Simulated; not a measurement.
# F6YCs2Na, r2SCAN: a self-consistent calculation at fixed positions

Program: an electronic-structure code (development build), plane waves with its own PAW datasets. The cell is a known structure type with other elements put in, at an estimated volume, with no exact symmetry. It was generated, and needn't be a real material.

## Input

Lengths are in Å, energies in eV and positions fractional. Keys for the starting density, mixing and convergence are left out.

```yaml
crystal:
  lattice:
    - [-0.01654932, 4.40048072, 4.61123795]
    - [4.31491187, 0.02192547, 4.57276217]
    - [4.33599859, 4.38309265, 0.00083875]
  atoms:
    - { symbol: F, position: [0.769872, 0.267414, 0.247864] }
    - { symbol: F, position: [0.255464, 0.783619, 0.199713] }
    - { symbol: F, position: [0.245583, 0.735673, 0.755539] }
    - { symbol: F, position: [0.744345, 0.254684, 0.752047] }
    - { symbol: F, position: [0.277448, 0.267473, 0.7323] }
    - { symbol: F, position: [0.752145, 0.728494, 0.294169] }
    - { symbol: "Y", position: [0.005244, 0.004254, 0.998932] }
    - { symbol: Cs, position: [0.217876, 0.241651, 0.272316] }
    - { symbol: Cs, position: [0.760471, 0.745731, 0.761511] }
    - { symbol: Na, position: [0.521418, 0.464403, 0.494526] }
kpoints:
  mp_grid: { grid: [4, 4, 4], shift: [0.5, 0.5, 0.5] }
magnetization:
  spin_polarized: false
scf:
  occupations: { method: fermi_dirac, width: 0.0804 }
  lower_state_search: "off"
hamiltonian:
  pseudopotentials: { kind: paw }
  xc: r2scan
basis:
  ecutwfc: 500
```

## Result

- Free energy: -21596.0005 eV per cell, -2159.6000 eV per atom (its zero depends on the PAW datasets)
- Energy extrapolated to zero smearing: -21596.0005 eV per cell
- Valence electrons: 80
- k-points at the start of the run: 32
- Spin: not polarised

Electrons near each atom are the smooth valence density's integral over a sphere (radii in Å: F 0.96, Y 1.40, Cs 1.40, Na 1.40). The spheres may overlap, only waves up to 11 Å⁻¹ are summed, and the values aren't ionic charges.

| Atom | Electrons |
|---|---|
| F 1 | 6.77 |
| F 2 | 6.79 |
| F 3 | 6.73 |
| F 4 | 6.75 |
| F 5 | 6.73 |
| F 6 | 6.71 |
| Y 7 | 8.99 |
| Cs 8 | 6.71 |
| Cs 9 | 6.71 |
| Na 10 | 8.86 |

Long-wave Fourier components of the smooth valence density, as the integral over the cell of the density times exp(-iG·r), in electrons:

| h k l | d, Å | Re | Im |
|---|---|---|---|
| 1 0 0 | 5.144 | 1.18 | 0.96 |
| 1 1 1 | 5.119 | -2.84 | -1.14 |
| 0 0 1 | 5.118 | -0.46 | 0.42 |
| 0 1 0 | 5.086 | -1.40 | -2.11 |
| 1 1 0 | 4.591 | 17.1 | -2.16 |
| 1 0 1 | 4.381 | 17.2 | -5.49 |
| 0 1 1 | 4.334 | 16.9 | 2.21 |
| 2 1 1 | 3.183 | 7.46 | 1.10 |
| 1 0 -1 | 3.165 | 7.40 | -1.38 |
| 0 1 -1 | 3.156 | 8.64 | 4.01 |
| 1 2 1 | 3.138 | 7.47 | 3.71 |
| 1 1 2 | 3.083 | 7.06 | -3.70 |
| 1 -1 0 | 3.079 | 6.75 | -4.36 |
| 2 1 0 | 2.754 | 0.87 | -0.94 |

This state isn't known to be the ground state.
